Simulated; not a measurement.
# CmO2, PBE +U with spin-orbit coupling: a self-consistent calculation at fixed positions

Program: an electronic-structure code (development build), plane waves with its own PAW datasets. The cell is a known structure type with other elements put in, at an estimated volume. It was generated, and needn't be a real material.

## Input

Lengths are in Å, energies in eV and positions fractional. Keys for the starting density, mixing and convergence are left out.

```yaml
crystal:
  lattice:
    - [0.0, 2.70743959, 2.70743959]
    - [2.70743959, 0.0, 2.70743959]
    - [2.70743959, 2.70743959, 0.0]
  atoms:
    - { symbol: Cm, position: [0.0, 0.0, 0.0] }
    - { symbol: O, position: [0.25, 0.25, 0.25] }
    - { symbol: O, position: [0.75, 0.75, 0.75] }
kpoints:
  mp_grid: { grid: [6, 6, 6], shift: [0.0, 0.0, 0.0] }
magnetization:
  noncollinear: true
  spin_orbit: true
scf:
  occupations: { method: fermi_dirac }
hamiltonian:
  pseudopotentials: { kind: paw_fr }
  xc: pbe
  hubbard:
    projectors: all-electron-ortho-atomic
    sites: [{ species: Cm, l: f, u: 7.71, j: 0.54 }]
basis:
  ecutwfc: 420
```

## Result

- Free energy: -17443.2780 eV per cell, -5814.4260 eV per atom (its zero depends on the PAW datasets)
- Energy extrapolated to zero smearing: -17443.2780 eV per cell
- Valence electrons: 30
- k-points at the start of the run: 16
- Spin: spinor wavefunctions, with every site's spin moment under 0.01 μB

Electrons near each atom are the smooth valence density's integral over a sphere (radii in Å: Cm 1.40, O 0.95). The spheres may overlap, only waves up to 11 Å⁻¹ are summed, and the values aren't ionic charges.

| Atom | Electrons |
|---|---|
| Cm 1 | 15.19 |
| O 2 | 5.74 |
| O 3 | 5.74 |

Eigenvalues of the Hubbard occupation matrices (spin and orbital together):

- Cm 1 5f: 0.04 0.04 0.04 0.04 0.04 0.04 0.11 0.11 1.00 1.00 1.00 1.00 1.00 1.00

Long-wave Fourier components of the smooth valence density, as its integral over the cell times exp(-iG·r), in electrons:

| h k l | d, Å | Re | Im |
|---|---|---|---|
| 1 1 1 | 3.126 | 9.77 | 0.00 |
| 0 0 1 | 3.126 | 9.77 | 0.00 |
| 0 1 0 | 3.126 | 9.77 | 0.00 |
| 1 0 0 | 3.126 | 9.77 | 0.00 |
| 0 1 1 | 2.707 | -0.16 | 0.00 |
| 1 0 1 | 2.707 | -0.16 | 0.00 |
| 1 1 0 | 2.707 | -0.16 | 0.00 |
| 1 2 1 | 1.914 | 10.6 | 0.00 |
| 2 1 1 | 1.914 | 10.6 | 0.00 |
| 0 1 -1 | 1.914 | 10.6 | 0.00 |
| 1 0 -1 | 1.914 | 10.6 | 0.00 |
| 1 1 2 | 1.914 | 10.6 | 0.00 |
| 1 -1 0 | 1.914 | 10.6 | 0.00 |
| 0 2 1 | 1.633 | 3.36 | 0.00 |

A later search on this cell and these settings reached a state 167 meV per atom lower, so the state above isn't the ground state. An open f shell has many self-consistent states, and a run often ends in a higher one.
